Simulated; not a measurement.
# Cu2Bi4S8Eu2, PBE: a self-consistent calculation at fixed positions

Program: an electronic-structure code (development build), plane waves with its own PAW datasets. The cell is a known structure type with other elements put in, then strained and with its atoms displaced. It was generated, and needn't be a real material.

## Input

Lengths are in Å, energies in eV and positions fractional. Keys for the starting density, mixing and convergence are left out.

```yaml
crystal:
  lattice:
    - [3.946357, 0.024928, -0.010889]
    - [1.930562, -6.843155, 0.015951]
    - [0.038553, 0.044311, -14.142069]
  atoms:
    - { symbol: Cu, position: [0.126002, 0.715123, 0.53141] }
    - { symbol: Cu, position: [0.861672, 0.269739, 0.014908] }
    - { symbol: Bi, position: [0.44103, 0.197997, 0.832147] }
    - { symbol: Bi, position: [0.541793, 0.758394, 0.318866] }
    - { symbol: S, position: [0.252441, 0.485505, 0.360153] }
    - { symbol: S, position: [0.720579, 0.498547, 0.871141] }
    - { symbol: S, position: [0.232381, 0.480893, 0.62997] }
    - { symbol: S, position: [0.7236, 0.550344, 0.144108] }
    - { symbol: Bi, position: [0.685642, 0.681013, 0.705258] }
    - { symbol: Bi, position: [0.378087, 0.297542, 0.202183] }
    - { symbol: S, position: [0.044384, 0.983405, 0.778073] }
    - { symbol: S, position: [0.989551, 0.01587, 0.281533] }
    - { symbol: Eu, position: [0.184177, 0.782624, 0.985251] }
    - { symbol: Eu, position: [0.936704, 0.217484, 0.489518] }
    - { symbol: S, position: [0.415445, 0.152374, 0.011701] }
    - { symbol: S, position: [0.568662, 0.845419, 0.503633] }
kpoints:
  mp_grid: { grid: [5, 3, 2], shift: [0.0, 0.5, 0.5] }
magnetization:
  spin_polarized: false
scf:
  occupations: { method: fermi_dirac }
  lower_state_search: "off"
hamiltonian:
  pseudopotentials: { kind: paw }
  xc: pbe
basis:
  ecutwfc: 420
```

## Result

- Free energy: -87579.3211 eV per cell, -5473.7076 eV per atom (its zero depends on the PAW datasets)
- Energy extrapolated to zero smearing: -87578.3137 eV per cell
- Valence electrons: 180
- k-points at the start of the run: 15
- Spin: not polarised

Electrons near each atom are the smooth valence density's integral over a sphere (radii in Å: Cu 1.40, Bi 1.40, S 1.32, Eu 1.40). The spheres may overlap, only waves up to 11 Å⁻¹ are summed, and the values aren't ionic charges.

| Atom | Electrons |
|---|---|
| Cu 1 | 19.00 |
| Cu 2 | 18.88 |
| Bi 3 | 12.84 |
| Bi 4 | 12.81 |
| S 5 | 5.39 |
| S 6 | 5.35 |
| S 7 | 5.51 |
| S 8 | 5.30 |
| Bi 9 | 12.78 |
| Bi 10 | 12.74 |
| S 11 | 5.36 |
| S 12 | 5.33 |
| Eu 13 | 14.69 |
| Eu 14 | 14.68 |
| S 15 | 5.65 |
| S 16 | 5.50 |

Long-wave Fourier components of the smooth valence density, as its integral over the cell times exp(-iG·r), in electrons:

| h k l | d, Å | Re | Im |
|---|---|---|---|
| 0 0 1 | 14.142 | 1.36 | 1.01 |
| 0 0 2 | 7.071 | 24.5 | 4.19 |
| 0 1 0 | 6.855 | -8.68 | 0.33 |
| 0 1 -1 | 6.184 | 11.8 | -31.6 |
| 0 1 1 | 6.154 | -4.24 | -29.4 |
| 0 1 -2 | 4.937 | 0.04 | -16.3 |
| 0 1 2 | 4.907 | 6.87 | 10.0 |
| 0 0 3 | 4.714 | 1.12 | 8.94 |
| 0 1 -3 | 3.896 | 6.99 | 21.0 |
| 0 1 3 | 3.873 | -11.7 | 16.5 |
| 1 0 0 | 3.805 | 7.23 | -5.25 |
| 1 1 0 | 3.780 | 16.8 | -6.92 |
| 1 0 1 | 3.681 | -12.8 | 11.8 |
| 1 0 -1 | 3.668 | -5.42 | 2.19 |

This state isn't known to be the ground state.
